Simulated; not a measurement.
# Tb2Ru2As2O2, r2SCAN: a self-consistent calculation at fixed positions

Program: an electronic-structure code (development build), plane waves with its own PAW datasets. The cell is strained, with displaced atoms. It was generated, and needn't be a real material.

## Input

Lengths are in Å, energies in eV and positions fractional. Keys for the starting density, mixing and convergence are left out.

```yaml
crystal:
  lattice:
    - [3.950515, 0.030191, -0.105374]
    - [0.030191, 3.923815, -0.012536]
    - [-0.211277, -0.025134, 7.809526]
  atoms:
    - { symbol: Tb, position: [0.255803, 0.270409, 0.122131] }
    - { symbol: Tb, position: [0.746303, 0.773522, 0.859323] }
    - { symbol: Ru, position: [0.71826, 0.232424, 0.490042] }
    - { symbol: Ru, position: [0.268357, 0.758746, 0.493521] }
    - { symbol: As, position: [0.275401, 0.272476, 0.654989] }
    - { symbol: As, position: [0.755836, 0.764758, 0.354616] }
    - { symbol: O, position: [0.70576, 0.216835, 0.016952] }
    - { symbol: O, position: [0.254918, 0.748458, 0.008529] }
kpoints:
  mp_grid: { grid: [5, 5, 3], shift: [0.0, 0.0, 0.0] }
magnetization:
  spin_polarized: false
scf:
  occupations: { method: fermi_dirac, width: 0.0888 }
  lower_state_search: standard
hamiltonian:
  pseudopotentials: { kind: paw }
  xc: r2scan
basis:
  ecutwfc: 500
```

## Result

- Free energy: -42558.5215 eV per cell, -5319.8152 eV per atom (its zero depends on the PAW datasets)
- Energy extrapolated to zero smearing: -42558.4741 eV per cell
- Valence electrons: 112
- k-points at the start of the run: 38
- Spin: not polarised

Electrons near each atom are the smooth valence density's integral over a sphere (radii in Å: Tb 1.40, Ru 1.40, As 1.40, O 0.95). The spheres may overlap, only waves up to 11 Å⁻¹ are summed, and the values aren't ionic charges.

| Atom | Electrons |
|---|---|
| Tb 1 | 17.21 |
| Tb 2 | 16.93 |
| Ru 3 | 15.97 |
| Ru 4 | 15.90 |
| As 5 | 14.89 |
| As 6 | 15.28 |
| O 7 | 5.84 |
| O 8 | 5.82 |

Long-wave Fourier components of the smooth valence density, as its integral over the cell times exp(-iG·r), in electrons:

| h k l | d, Å | Re | Im |
|---|---|---|---|
| 0 0 1 | 7.801 | -10.9 | -0.60 |
| 1 0 0 | 3.946 | -7.62 | -0.24 |
| 0 1 0 | 3.923 | 2.71 | 0.18 |
| 0 0 2 | 3.901 | 24.2 | 0.92 |
| 1 0 -1 | 3.600 | 2.93 | -0.44 |
| 0 1 -1 | 3.513 | 0.90 | -1.94 |
| 0 1 1 | 3.497 | -2.06 | -1.32 |
| 1 0 1 | 3.447 | 1.50 | -3.12 |
| 1 0 -2 | 2.852 | 36.6 | -3.75 |
| 1 1 0 | 2.803 | -14.6 | 10.5 |
| 0 1 -2 | 2.774 | 41.6 | -6.19 |
| 1 -1 0 | 2.761 | 14.0 | 2.82 |
| 0 1 2 | 2.758 | -37.0 | 3.81 |
| 1 0 2 | 2.703 | -42.2 | -0.03 |

This state isn't known to be the ground state.
